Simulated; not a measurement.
# Ag2O2Se2P2, PBEsol: a self-consistent calculation at fixed positions

Program: an electronic-structure code (development build), plane waves with its own PAW datasets. The cell is a known structure type with other elements put in, then strained and with its atoms displaced. It was generated, and needn't be a real material.

## Input

Lengths are in Å, energies in eV and positions fractional. Keys for the starting density, mixing and convergence are left out.

```yaml
crystal:
  lattice:
    - [3.866915, -0.00142, 0.010476]
    - [-0.00142, 3.866791, -0.003111]
    - [0.02338, -0.006943, 8.645337]
  atoms:
    - { symbol: Ag, position: [0.787395, 0.220575, 0.476042] }
    - { symbol: Ag, position: [0.244321, 0.725868, 0.474825] }
    - { symbol: O, position: [0.77386, 0.262614, 0.984788] }
    - { symbol: O, position: [0.239481, 0.754001, 0.014798] }
    - { symbol: Se, position: [0.250497, 0.255413, 0.668699] }
    - { symbol: Se, position: [0.762085, 0.760159, 0.302802] }
    - { symbol: P, position: [0.266914, 0.268726, 0.176167] }
    - { symbol: P, position: [0.727064, 0.782866, 0.873584] }
kpoints:
  mp_grid: { grid: [5, 5, 2], shift: [0.0, 0.5, 0.5] }
magnetization:
  spin_polarized: false
scf:
  occupations: { method: fermi_dirac }
  lower_state_search: "off"
hamiltonian:
  pseudopotentials: { kind: paw }
  xc: pbesol
basis:
  ecutwfc: 420
```

## Result

- Free energy: -28487.1330 eV per cell, -3560.8916 eV per atom (its zero depends on the PAW datasets)
- Energy extrapolated to zero smearing: -28487.1083 eV per cell
- Valence electrons: 92
- k-points at the start of the run: 25
- Spin: not polarised

Electrons near each atom are the smooth valence density's integral over a sphere (radii in Å: Ag 1.40, O 0.95, Se 1.40, P 1.39). The spheres may overlap, only waves up to 11 Å⁻¹ are summed, and the values aren't ionic charges.

| Atom | Electrons |
|---|---|
| Ag 1 | 18.52 |
| Ag 2 | 18.51 |
| O 3 | 5.39 |
| O 4 | 5.36 |
| Se 5 | 15.11 |
| Se 6 | 15.33 |
| P 7 | 3.73 |
| P 8 | 3.83 |

Long-wave Fourier components of the smooth valence density, as its integral over the cell times exp(-iG·r), in electrons:

| h k l | d, Å | Re | Im |
|---|---|---|---|
| 0 0 1 | 8.645 | -31.3 | -7.35 |
| 0 0 2 | 4.323 | 20.5 | 6.75 |
| 1 0 0 | 3.867 | 5.32 | -0.54 |
| 0 1 0 | 3.867 | 0.79 | -0.06 |
| 1 0 1 | 3.537 | 13.9 | 1.38 |
| 0 1 -1 | 3.532 | -19.8 | 3.02 |
| 0 1 1 | 3.528 | 18.6 | 1.73 |
| 1 0 -1 | 3.523 | -20.4 | 4.22 |
| 1 0 2 | 2.890 | -15.7 | -0.78 |
| 0 1 -2 | 2.884 | 16.5 | -3.11 |
| 0 0 3 | 2.882 | 3.31 | -4.36 |
| 0 1 2 | 2.880 | -16.6 | -0.90 |
| 1 0 -2 | 2.874 | 22.7 | -3.81 |
| 1 -1 0 | 2.735 | -7.77 | 6.69 |

This state isn't known to be the ground state.
